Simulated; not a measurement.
# Ta2F7SrLi2, PBE: a self-consistent calculation at fixed positions

Program: an electronic-structure code (development build), plane waves with its own PAW datasets. The cell is a known structure type with other elements put in, at an estimated volume, with no exact symmetry. It was generated, and needn't be a real material.

## Input

Lengths are in Å, energies in eV and positions fractional. Keys for the starting density, mixing and convergence are left out.

```yaml
crystal:
  lattice:
    - [0.02429586, 4.0029239, -0.16561305]
    - [4.21562501, 0.02429586, 0.08287406]
    - [1.92902956, 2.39515799, -9.89785982]
  atoms:
    - { symbol: Ta, position: [0.359209, 0.414767, 0.237755] }
    - { symbol: Ta, position: [0.643338, 0.649095, 0.76333] }
    - { symbol: F, position: [0.319269, 0.250706, 0.443919] }
    - { symbol: F, position: [0.690156, 0.688993, 0.565821] }
    - { symbol: F, position: [0.552178, 0.112474, 0.811022] }
    - { symbol: F, position: [0.109387, 0.514381, 0.814651] }
    - { symbol: F, position: [0.447902, 0.942688, 0.188744] }
    - { symbol: F, position: [0.915487, 0.398022, 0.203318] }
    - { symbol: Sr, position: [0.024018, 0.965068, 0.006766] }
    - { symbol: F, position: [0.543731, 0.511152, 0.988195] }
    - { symbol: Li, position: [0.75124, 0.201418, 0.487073] }
    - { symbol: Li, position: [0.234414, 0.697253, 0.502125] }
kpoints:
  mp_grid: { grid: [5, 4, 2], shift: [0.5, 0.5, 0.5] }
magnetization:
  spin_polarized: false
scf:
  occupations: { method: fermi_dirac }
hamiltonian:
  pseudopotentials: { kind: paw }
  xc: pbe
basis:
  ecutwfc: 420
```

## Result

- Free energy: -29479.2335 eV per cell, -2456.6028 eV per atom (its zero depends on the PAW datasets)
- Energy extrapolated to zero smearing: -29479.0579 eV per cell
- Valence electrons: 91
- k-points at the start of the run: 20
- Spin: not polarised

Electrons near each atom are the smooth valence density's integral over a sphere (radii in Å: Ta 1.40, F 0.96, Sr 1.40, Li 1.40). The spheres may overlap, only waves up to 11 Å⁻¹ are summed, and the values aren't ionic charges.

| Atom | Electrons |
|---|---|
| Ta 1 | 11.48 |
| Ta 2 | 11.36 |
| F 3 | 6.74 |
| F 4 | 6.76 |
| F 5 | 6.75 |
| F 6 | 6.75 |
| F 7 | 6.74 |
| F 8 | 6.81 |
| Sr 9 | 8.02 |
| F 10 | 6.71 |
| Li 11 | 2.93 |
| Li 12 | 2.86 |

Long-wave Fourier components of the smooth valence density, as its integral over the cell times exp(-iG·r), in electrons:

| h k l | d, Å | Re | Im |
|---|---|---|---|
| 0 0 1 | 9.826 | 9.25 | 0.07 |
| 0 0 2 | 4.913 | -11.0 | 1.39 |
| 0 1 0 | 4.153 | -15.7 | -0.90 |
| 0 1 1 | 4.086 | -13.0 | -0.08 |
| 1 0 1 | 3.976 | -12.0 | -0.97 |
| 1 0 0 | 3.853 | -16.2 | 0.04 |
| 0 1 -1 | 3.609 | 13.9 | 2.07 |
| 1 0 2 | 3.538 | 13.5 | -0.38 |
| 0 1 2 | 3.481 | 17.8 | 0.52 |
| 1 0 -1 | 3.294 | 14.1 | 1.38 |
| 0 0 3 | 3.276 | -21.1 | 2.22 |
| 0 1 -2 | 2.933 | -0.27 | 3.90 |
| 1 0 3 | 2.921 | 4.34 | 2.34 |
| 1 1 1 | 2.919 | 8.88 | -3.76 |

This state isn't known to be the ground state.
